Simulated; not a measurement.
# KCrSe2, r2SCANh: a self-consistent calculation at fixed positions

Program: an electronic-structure code (development build), plane waves with its own PAW datasets. The cell is a known structure type with other elements put in, then strained and with its atoms displaced. It was generated, and needn't be a real material.

## Input

Lengths are in Å, energies in eV and positions fractional. Keys for the starting density, mixing and convergence are left out.

```yaml
crystal:
  lattice:
    - [2.054935, 3.491056, -0.014988]
    - [-1.976948, 3.44603, -0.03201]
    - [0.005011, -2.361789, 7.178777]
  atoms:
    - { symbol: K, position: [0.505111, 0.496, 0.501434], spin: 0.0 }
    - { symbol: Cr, position: [0.990817, 0.009718, 0.997384], spin: 3.0 }
    - { symbol: Se, position: [0.26628, 0.261083, 0.790497], spin: 0.0 }
    - { symbol: Se, position: [0.736187, 0.733534, 0.205044], spin: 0.0 }
kpoints:
  mp_grid: { grid: [3, 3, 2], shift: [0, 0, 0] }
magnetization:
  spin_polarized: true
scf:
  occupations: { method: fermi_dirac, width: 0.0137 }
hamiltonian:
  pseudopotentials: { kind: paw }
  xc: r2scanh
basis:
  ecutwfc: 500
```

## Result

The hybrid ran on the mesh above. Its free energy and density were then corrected to a 5×5×3 mesh, by adding the change that an r2SCAN run showed between the two meshes.

- Free energy: -15884.2998 eV per cell, -3971.0750 eV per atom (its zero depends on the PAW datasets)
- Valence electrons: 55
- k-points at the start of the run: 10
- Spin: collinear
- Total spin moment of the cell: about 3.0 μB

Electrons near each atom are the smooth valence density's integral over a sphere (radii in Å: K 1.40, Cr 1.40, Se 1.40). The spheres may overlap, only waves up to 11 Å⁻¹ are summed, and the values aren't ionic charges. The spin moments are the program's own, from other spheres that don't overlap.

| Atom | Electrons | Spin moment, μB |
|---|---|---|
| K 1 | 7.91 | -0.02 |
| Cr 2 | 12.71 | 3.31 |
| Se 3 | 15.04 | -0.22 |
| Se 4 | 15.03 | -0.22 |

Long-wave Fourier components of the smooth valence density, as its integral over the cell times exp(-iG·r), in electrons:

| h k l | d, Å | Re | Im |
|---|---|---|---|
| 0 0 1 | 7.162 | 12.8 | 0.39 |
| 0 0 2 | 3.581 | -4.81 | -0.35 |
| 1 0 0 | 3.474 | 2.14 | 0.78 |
| 1 1 -1 | 3.431 | 2.32 | -0.20 |
| 0 1 0 | 3.400 | 2.32 | -0.79 |
| 1 0 -1 | 3.344 | -7.61 | 0.79 |
| 0 1 -1 | 3.300 | -7.55 | -0.65 |
| 1 1 0 | 3.287 | -7.51 | -0.28 |
| 1 0 1 | 2.945 | 34.3 | 0.61 |
| 1 1 -2 | 2.932 | 34.2 | -0.66 |
| 0 1 1 | 2.885 | 33.8 | 0.29 |
| 1 0 -2 | 2.722 | -4.60 | 0.60 |
| 0 1 -2 | 2.710 | -4.75 | -0.92 |
| 1 1 1 | 2.681 | -4.65 | -0.02 |

This state isn't known to be the ground state.
